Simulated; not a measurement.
# PtF6Zn, r2SCAN: a self-consistent calculation at fixed positions

Program: an electronic-structure code (development build), plane waves with its own PAW datasets. The cell is strained, with displaced atoms. It was generated, and needn't be a real material.

## Input

Lengths are in Å, energies in eV and positions fractional. Keys for the starting density, mixing and convergence are left out.

```yaml
crystal:
  lattice:
    - [2.404041, 4.296444, 0.160439]
    - [-2.327321, 4.25215, 0.004457]
    - [0.118716, -2.761466, 4.342768]
  atoms:
    - { symbol: Pt, position: [0.003878, 0.994289, 0.991415] }
    - { symbol: F, position: [0.229735, 0.648741, 0.74286] }
    - { symbol: F, position: [0.87127, 0.231222, 0.737956] }
    - { symbol: F, position: [0.634712, 0.874678, 0.743474] }
    - { symbol: F, position: [0.764812, 0.35608, 0.250565] }
    - { symbol: F, position: [0.133068, 0.77214, 0.256789] }
    - { symbol: F, position: [0.351299, 0.125307, 0.260245] }
    - { symbol: Zn, position: [0.497052, 0.500538, 0.500913] }
kpoints:
  mp_grid: { grid: [5, 5, 4], shift: [0.0, 0.0, 0.5] }
magnetization:
  spin_polarized: false
scf:
  occupations: { method: fermi_dirac }
  lower_state_search: "off"
hamiltonian:
  pseudopotentials: { kind: paw }
  xc: r2scan
basis:
  ecutwfc: 500
```

## Result

- Free energy: -20716.4668 eV per cell, -2589.5584 eV per atom (its zero depends on the PAW datasets)
- Energy extrapolated to zero smearing: -20716.4668 eV per cell
- Valence electrons: 72
- k-points at the start of the run: 50
- Spin: not polarised

Electrons near each atom are the smooth valence density's integral over a sphere (radii in Å: Pt 1.40, F 0.96, Zn 1.40). The spheres may overlap, only waves up to 11 Å⁻¹ are summed, and the values aren't ionic charges.

| Atom | Electrons |
|---|---|
| Pt 1 | 19.07 |
| F 2 | 7.05 |
| F 3 | 6.87 |
| F 4 | 6.80 |
| F 5 | 6.94 |
| F 6 | 6.86 |
| F 7 | 6.82 |
| Zn 8 | 12.52 |

Long-wave Fourier components of the smooth valence density, as the integral over the cell of the density times exp(-iG·r), in electrons:

| h k l | d, Å | Re | Im |
|---|---|---|---|
| 0 0 1 | 4.388 | 2.11 | 0.75 |
| 1 0 0 | 4.059 | 5.53 | -0.90 |
| 1 1 -1 | 4.018 | 5.94 | -0.45 |
| 0 1 0 | 3.877 | 6.12 | 0.57 |
| 1 1 0 | 3.648 | 27.7 | -0.47 |
| 0 1 -1 | 3.545 | 26.7 | -0.14 |
| 1 0 -1 | 3.403 | 26.3 | -0.36 |
| 1 0 1 | 2.683 | 12.1 | 0.50 |
| 1 1 -2 | 2.560 | 11.5 | 0.70 |
| 0 1 1 | 2.521 | 11.2 | 0.83 |
| 2 1 -1 | 2.457 | 2.81 | -1.18 |
| 1 2 -1 | 2.421 | 3.94 | 0.12 |
| 1 -1 0 | 2.362 | 2.54 | -0.52 |
| 1 1 1 | 2.281 | -1.34 | 0.27 |

This state isn't known to be the ground state.
